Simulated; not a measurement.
# Bi4Pr2Au2, PBE: a self-consistent calculation at fixed positions

Program: an electronic-structure code (development build), plane waves with its own PAW datasets. The cell is strained, with displaced atoms. It was generated, and needn't be a real material.

## Input

Lengths are in Å, energies in eV and positions fractional. Keys for the starting density, mixing and convergence are left out.

```yaml
crystal:
  lattice:
    - [4.61993, -0.019546, -0.026023]
    - [-0.019546, 4.827551, -0.132043]
    - [-0.055545, -0.281838, 10.113662]
  atoms:
    - { symbol: Bi, position: [0.252367, 0.198961, 0.815756] }
    - { symbol: Bi, position: [0.727385, 0.80731, 0.165823] }
    - { symbol: Pr, position: [0.708043, 0.715259, 0.750169] }
    - { symbol: Pr, position: [0.294561, 0.252363, 0.232618] }
    - { symbol: Bi, position: [0.702922, 0.298153, 0.485076] }
    - { symbol: Bi, position: [0.248672, 0.784039, 0.510936] }
    - { symbol: Au, position: [0.786562, 0.209144, 0.011334] }
    - { symbol: Au, position: [0.252096, 0.734932, 0.991354] }
kpoints:
  mp_grid: { grid: [4, 4, 2], shift: [0.5, 0.5, 0.5] }
magnetization:
  spin_polarized: false
scf:
  occupations: { method: fermi_dirac }
  lower_state_search: "off"
hamiltonian:
  pseudopotentials: { kind: paw }
  xc: pbe
basis:
  ecutwfc: 420
```

## Result

- Free energy: -89756.4913 eV per cell, -11219.5614 eV per atom (its zero depends on the PAW datasets)
- Energy extrapolated to zero smearing: -89756.0304 eV per cell
- Valence electrons: 124
- k-points at the start of the run: 16
- Spin: not polarised

Electrons near each atom are the smooth valence density's integral over a sphere (radii in Å: Bi 1.40, Pr 1.40, Au 1.40). The spheres may overlap, only waves up to 11 Å⁻¹ are summed, and the values aren't ionic charges.

| Atom | Electrons |
|---|---|
| Bi 1 | 12.89 |
| Bi 2 | 13.01 |
| Pr 3 | 10.40 |
| Pr 4 | 10.42 |
| Bi 5 | 12.87 |
| Bi 6 | 12.85 |
| Au 7 | 17.90 |
| Au 8 | 17.84 |

Long-wave Fourier components of the smooth valence density, as its integral over the cell times exp(-iG·r), in electrons:

| h k l | d, Å | Re | Im |
|---|---|---|---|
| 0 0 1 | 10.102 | 22.2 | 0.15 |
| 0 0 2 | 5.051 | 22.6 | -3.54 |
| 0 1 0 | 4.822 | 7.03 | 0.34 |
| 1 0 0 | 4.620 | -6.37 | -0.96 |
| 0 1 -1 | 4.448 | 8.61 | 2.05 |
| 0 1 1 | 4.261 | 4.68 | -1.51 |
| 1 0 -1 | 4.220 | -1.56 | -1.08 |
| 1 0 1 | 4.183 | 11.6 | 1.55 |
| 0 1 -2 | 3.588 | -12.9 | 4.50 |
| 1 0 -2 | 3.429 | -8.84 | 0.24 |
| 0 1 2 | 3.395 | 10.9 | 0.38 |
| 1 0 2 | 3.389 | 17.7 | 1.10 |
| 0 0 3 | 3.367 | -11.2 | -4.68 |
| 1 -1 0 | 3.350 | -11.4 | 0.37 |

This state isn't known to be the ground state.
